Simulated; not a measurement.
# Zn3V, r2SCAN: a self-consistent calculation at fixed positions

Program: an electronic-structure code (development build), plane waves with its own PAW datasets. The cell is a known structure type with other elements put in, at an estimated volume. It was generated, and needn't be a real material.

## Input

Lengths are in Å, energies in eV and positions fractional. Keys for the starting density, mixing and convergence are left out.

```yaml
crystal:
  lattice:
    - [3.887256, 0.0, 0.0]
    - [0.0, 3.887256, 0.0]
    - [0.0, 0.0, 3.887256]
  atoms:
    - { symbol: Zn, position: [0.0, 0.5, 0.5] }
    - { symbol: Zn, position: [0.5, 0.0, 0.5] }
    - { symbol: Zn, position: [0.5, 0.5, 0.0] }
    - { symbol: V, position: [0.0, 0.0, 0.0] }
kpoints:
  mp_grid: { grid: [5, 5, 5], shift: [0.5, 0.5, 0.5] }
magnetization:
  spin_polarized: false
scf:
  occupations: { method: fermi_dirac }
  lower_state_search: "off"
hamiltonian:
  pseudopotentials: { kind: paw }
  xc: r2scan
basis:
  ecutwfc: 500
```

## Result

- Free energy: -12894.3064 eV per cell, -3223.5766 eV per atom (its zero depends on the PAW datasets)
- Energy extrapolated to zero smearing: -12894.2718 eV per cell
- Valence electrons: 49
- k-points at the start of the run: 10
- Spin: not polarised

Electrons near each atom are the smooth valence density's integral over a sphere (radii in Å: Zn 1.40, V 1.40). The spheres may overlap, only waves up to 11 Å⁻¹ are summed, and the values aren't ionic charges.

| Atom | Electrons |
|---|---|
| Zn 1 | 11.46 |
| Zn 2 | 11.46 |
| Zn 3 | 11.46 |
| V 4 | 11.95 |

Long-wave Fourier components of the smooth valence density, as its integral over the cell times exp(-iG·r), in electrons:

| h k l | d, Å | Re | Im |
|---|---|---|---|
| 0 0 1 | 3.887 | 0.23 | 0.00 |
| 0 1 0 | 3.887 | 0.23 | 0.00 |
| 1 0 0 | 3.887 | 0.23 | 0.00 |
| 0 1 1 | 2.749 | -0.35 | 0.00 |
| 0 1 -1 | 2.749 | -0.35 | 0.00 |
| 1 0 1 | 2.749 | -0.35 | 0.00 |
| 1 0 -1 | 2.749 | -0.35 | 0.00 |
| 1 1 0 | 2.749 | -0.35 | 0.00 |
| 1 -1 0 | 2.749 | -0.35 | 0.00 |
| 1 1 1 | 2.244 | 27.3 | 0.00 |
| 1 1 -1 | 2.244 | 27.3 | 0.00 |
| 1 -1 1 | 2.244 | 27.3 | 0.00 |
| 1 -1 -1 | 2.244 | 27.3 | 0.00 |
| 0 0 2 | 1.944 | 24.1 | 0.00 |

This state isn't known to be the ground state.
